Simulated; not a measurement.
# Zn2P2La, a composed functional: a self-consistent calculation at fixed positions

Program: an electronic-structure code (development build), plane waves with its own PAW datasets. The cell is a known structure type with other elements put in, then strained and with its atoms displaced. It was generated, and needn't be a real material.

## Input

Lengths are in Å, energies in eV and positions fractional. Keys for the starting density, mixing and convergence are left out.

```yaml
crystal:
  lattice:
    - [2.087494, 3.668538, 0.021007]
    - [-1.940731, 3.583804, 0.006369]
    - [0.02478, 0.026757, 6.996655]
  atoms:
    - { symbol: Zn, position: [0.319143, 0.351725, 0.645294] }
    - { symbol: Zn, position: [0.677364, 0.654335, 0.359842] }
    - { symbol: P, position: [0.331519, 0.317578, 0.251685] }
    - { symbol: P, position: [0.658659, 0.670374, 0.747598] }
    - { symbol: La, position: [0.014216, 0.98746, 0.991292] }
kpoints:
  mp_grid: { grid: [3, 3, 2], shift: [0, 0, 0] }
magnetization:
  spin_polarized: false
scf:
  occupations: { method: fermi_dirac }
hamiltonian:
  pseudopotentials: { kind: paw }
  xc:
    exchange: pbe
    correlation: pbe
    exx: [{ coeff: 0.231, omega: 0.558 }, { coeff: 0.083 }]
basis:
  ecutwfc: 420
```

## Result

The hybrid ran on the mesh above. Its free energy and density were then corrected to a 5×5×3 mesh, by adding the change that a PBE run showed between the two meshes.

- Free energy: -14407.6210 eV per cell, -2881.5242 eV per atom (its zero depends on the PAW datasets)
- Valence electrons: 45
- k-points at the start of the run: 10
- Spin: not polarised

Electrons near each atom are the smooth valence density's integral over a sphere (radii in Å: Zn 1.40, P 1.39, La 1.40). The spheres may overlap, only waves up to 11 Å⁻¹ are summed, and the values aren't ionic charges.

| Atom | Electrons |
|---|---|
| Zn 1 | 11.26 |
| Zn 2 | 11.25 |
| P 3 | 4.63 |
| P 4 | 4.68 |
| La 5 | 8.25 |

Long-wave Fourier components of the smooth valence density, as its integral over the cell times exp(-iG·r), in electrons:

| h k l | d, Å | Re | Im |
|---|---|---|---|
| 0 0 1 | 6.996 | -5.06 | 0.70 |
| 1 1 0 | 3.624 | -6.38 | -0.18 |
| 1 0 0 | 3.582 | -5.32 | -0.64 |
| 0 0 2 | 3.498 | -3.87 | 0.68 |
| 0 1 0 | 3.459 | -7.69 | 0.51 |
| 1 1 1 | 3.228 | 1.34 | 0.62 |
| 1 1 -1 | 3.208 | 18.1 | -0.39 |
| 1 0 1 | 3.201 | 17.8 | -0.37 |
| 1 0 -1 | 3.176 | 0.22 | -0.74 |
| 0 1 -1 | 3.104 | 2.96 | 0.24 |
| 0 1 1 | 3.098 | 17.8 | -0.19 |
| 1 1 2 | 2.526 | 18.6 | -0.23 |
| 1 0 2 | 2.515 | -7.95 | 0.36 |
| 1 1 -2 | 2.508 | -7.35 | -0.52 |

This state isn't known to be the ground state.
